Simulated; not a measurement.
# Bi2K2F12, a composed functional: a self-consistent calculation at fixed positions

Program: an electronic-structure code (development build), plane waves with its own PAW datasets. The cell is a slab in vacuum. It was generated, and needn't be a real material.

## Input

Lengths are in Å, energies in eV and positions fractional. Keys for the starting density, mixing and convergence are left out.

```yaml
crystal:
  lattice:
    - [10.077223, 0.0, 0.0]
    - [-0.165023, -5.175773, 0.0]
    - [0.0, 0.0, 16.594708]
  atoms:
    - { symbol: Bi, position: [0.237731, 0.974959, 0.067626] }
    - { symbol: Bi, position: [0.743248, 0.951794, 0.056635] }
    - { symbol: K, position: [0.981026, 0.477208, 0.227433] }
    - { symbol: K, position: [0.48768, 0.410054, 0.213971] }
    - { symbol: F, position: [0.265051, 0.632669, 0.159556] }
    - { symbol: F, position: [0.745742, 0.676861, 0.282884] }
    - { symbol: F, position: [0.261627, 0.267079, 0.303433] }
    - { symbol: F, position: [0.727563, 0.2504, 0.138203] }
    - { symbol: F, position: [0.076606, 0.055817, 0.165072] }
    - { symbol: F, position: [0.886993, 0.721748, 0.108468] }
    - { symbol: F, position: [0.112075, 0.837778, 0.309403] }
    - { symbol: F, position: [0.882219, 0.328117, 0.024645] }
    - { symbol: F, position: [0.649724, 0.072345, 0.291783] }
    - { symbol: F, position: [0.369183, 0.757161, 0.008613] }
    - { symbol: F, position: [0.602473, 0.799005, 0.151022] }
    - { symbol: F, position: [0.382934, 0.254949, 0.100774] }
kpoints:
  mp_grid: { grid: [2, 4, 1], shift: [0.0, 0.5, 0.0] }
magnetization:
  spin_polarized: false
scf:
  occupations: { method: fermi_dirac }
  lower_state_search: "off"
hamiltonian:
  pseudopotentials: { kind: paw }
  xc: { exchange: { rpw86: 0.44, pbe: 0.56 }, correlation: lyp }
basis:
  ecutwfc: 420
```

## Result

- Free energy: -37671.2618 eV per cell, -2354.4539 eV per atom (its zero depends on the PAW datasets)
- Energy extrapolated to zero smearing: -37670.8250 eV per cell
- Valence electrons: 132
- k-points at the start of the run: 4
- Spin: not polarised

Electrons near each atom are the smooth valence density's integral over a sphere (radii in Å: Bi 1.40, K 1.40, F 0.96). The spheres may overlap, only waves up to 11 Å⁻¹ are summed, and the values aren't ionic charges.

| Atom | Electrons |
|---|---|
| Bi 1 | 12.62 |
| Bi 2 | 12.61 |
| K 3 | 7.80 |
| K 4 | 7.86 |
| F 5 | 6.55 |
| F 6 | 6.36 |
| F 7 | 6.36 |
| F 8 | 6.64 |
| F 9 | 6.55 |
| F 10 | 6.64 |
| F 11 | 6.35 |
| F 12 | 6.53 |
| F 13 | 6.34 |
| F 14 | 6.67 |
| F 15 | 6.59 |
| F 16 | 6.66 |

Long-wave Fourier components of the smooth valence density, as its integral over the cell times exp(-iG·r), in electrons:

| h k l | d, Å | Re | Im |
|---|---|---|---|
| 0 0 1 | 16.595 | 62.4 | -87.7 |
| 1 0 0 | 10.072 | 0.41 | 1.84 |
| 1 0 1 | 8.610 | -0.20 | 1.32 |
| 1 0 -1 | 8.610 | -3.26 | 3.15 |
| 0 0 2 | 8.297 | -11.5 | -50.9 |
| 1 0 2 | 6.404 | 1.99 | 1.47 |
| 1 0 -2 | 6.404 | -3.95 | -2.62 |
| 0 0 3 | 5.532 | 3.43 | -15.6 |
| 0 1 0 | 5.176 | 14.2 | 5.39 |
| 2 0 0 | 5.036 | -27.5 | 2.01 |
| 0 1 1 | 4.941 | 14.7 | 1.89 |
| 0 1 -1 | 4.941 | 12.5 | 7.64 |
| 1 0 3 | 4.848 | 2.05 | -0.59 |
| 1 0 -3 | 4.848 | 3.08 | -0.96 |

This state isn't known to be the ground state.
